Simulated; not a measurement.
# Tl2Au6Rb4, a composed functional: a self-consistent calculation at fixed positions

Program: an electronic-structure code (development build), plane waves with its own PAW datasets. The cell is strained, with displaced atoms. It was generated, and needn't be a real material.

## Input

Lengths are in Å, energies in eV and positions fractional. Keys for the starting density, mixing and convergence are left out.

```yaml
crystal:
  lattice:
    - [5.758529, -0.068121, -0.067604]
    - [-0.081142, 6.893295, -0.021616]
    - [-0.108037, -0.029, 9.227936]
  atoms:
    - { symbol: Tl, position: [0.29161, 0.483769, 0.586338] }
    - { symbol: Tl, position: [0.71854, 0.474157, 0.392317] }
    - { symbol: Au, position: [0.280073, 0.202314, 0.805446] }
    - { symbol: Au, position: [0.294467, 0.766524, 0.784998] }
    - { symbol: Au, position: [0.788819, 0.837195, 0.213214] }
    - { symbol: Au, position: [0.671471, 0.185527, 0.19509] }
    - { symbol: Au, position: [0.013859, 0.978452, 0.019862] }
    - { symbol: Au, position: [0.495866, 0.003432, 0.012647] }
    - { symbol: Rb, position: [0.261703, 0.013503, 0.393142] }
    - { symbol: Rb, position: [0.769474, 0.042227, 0.617735] }
    - { symbol: Rb, position: [0.236248, 0.489592, 0.11301] }
    - { symbol: Rb, position: [0.757395, 0.495501, 0.85897] }
kpoints:
  mp_grid: { grid: [3, 3, 2], shift: [0.5, 0.5, 0.5] }
magnetization:
  spin_polarized: false
scf:
  occupations: { method: gaussian, width: 0.0939 }
  lower_state_search: "off"
hamiltonian:
  pseudopotentials: { kind: paw }
  xc:
    exchange: { pbe: { weight: 1.0, kappa: 1.097, mu: 0.2731 } }
    correlation: pbe
basis:
  ecutwfc: 420
```

## Result

- Free energy: -115765.5932 eV per cell, -9647.1328 eV per atom (its zero depends on the PAW datasets)
- Energy extrapolated to zero smearing: -115765.5932 eV per cell
- Valence electrons: 176
- k-points at the start of the run: 9
- Spin: not polarised

Electrons near each atom are the smooth valence density's integral over a sphere (radii in Å: Tl 1.40, Au 1.40, Rb 1.40). The spheres may overlap, only waves up to 11 Å⁻¹ are summed, and the values aren't ionic charges.

| Atom | Electrons |
|---|---|
| Tl 1 | 11.35 |
| Tl 2 | 11.31 |
| Au 3 | 17.86 |
| Au 4 | 17.83 |
| Au 5 | 18.04 |
| Au 6 | 18.20 |
| Au 7 | 17.93 |
| Au 8 | 18.12 |
| Rb 9 | 7.48 |
| Rb 10 | 7.47 |
| Rb 11 | 7.48 |
| Rb 12 | 7.48 |

Long-wave Fourier components of the smooth valence density, as its integral over the cell times exp(-iG·r), in electrons:

| h k l | d, Å | Re | Im |
|---|---|---|---|
| 0 0 1 | 9.226 | 35.4 | -3.56 |
| 0 1 0 | 6.892 | 34.2 | -4.76 |
| 1 0 0 | 5.756 | -15.2 | -3.32 |
| 0 1 -1 | 5.539 | 37.4 | 12.8 |
| 0 1 1 | 5.504 | 34.8 | -9.31 |
| 1 0 -1 | 4.936 | -50.6 | 1.81 |
| 1 0 1 | 4.833 | 51.1 | -5.85 |
| 0 0 2 | 4.613 | -13.0 | -5.68 |
| 1 -1 0 | 4.470 | -0.10 | -6.05 |
| 1 1 0 | 4.367 | 2.88 | 15.9 |
| 1 -1 -1 | 4.045 | -0.74 | -2.45 |
| 1 -1 1 | 4.001 | -6.44 | -5.93 |
| 1 1 -1 | 3.982 | -25.0 | 3.63 |
| 1 1 1 | 3.914 | 12.0 | 6.62 |

This state isn't known to be the ground state.
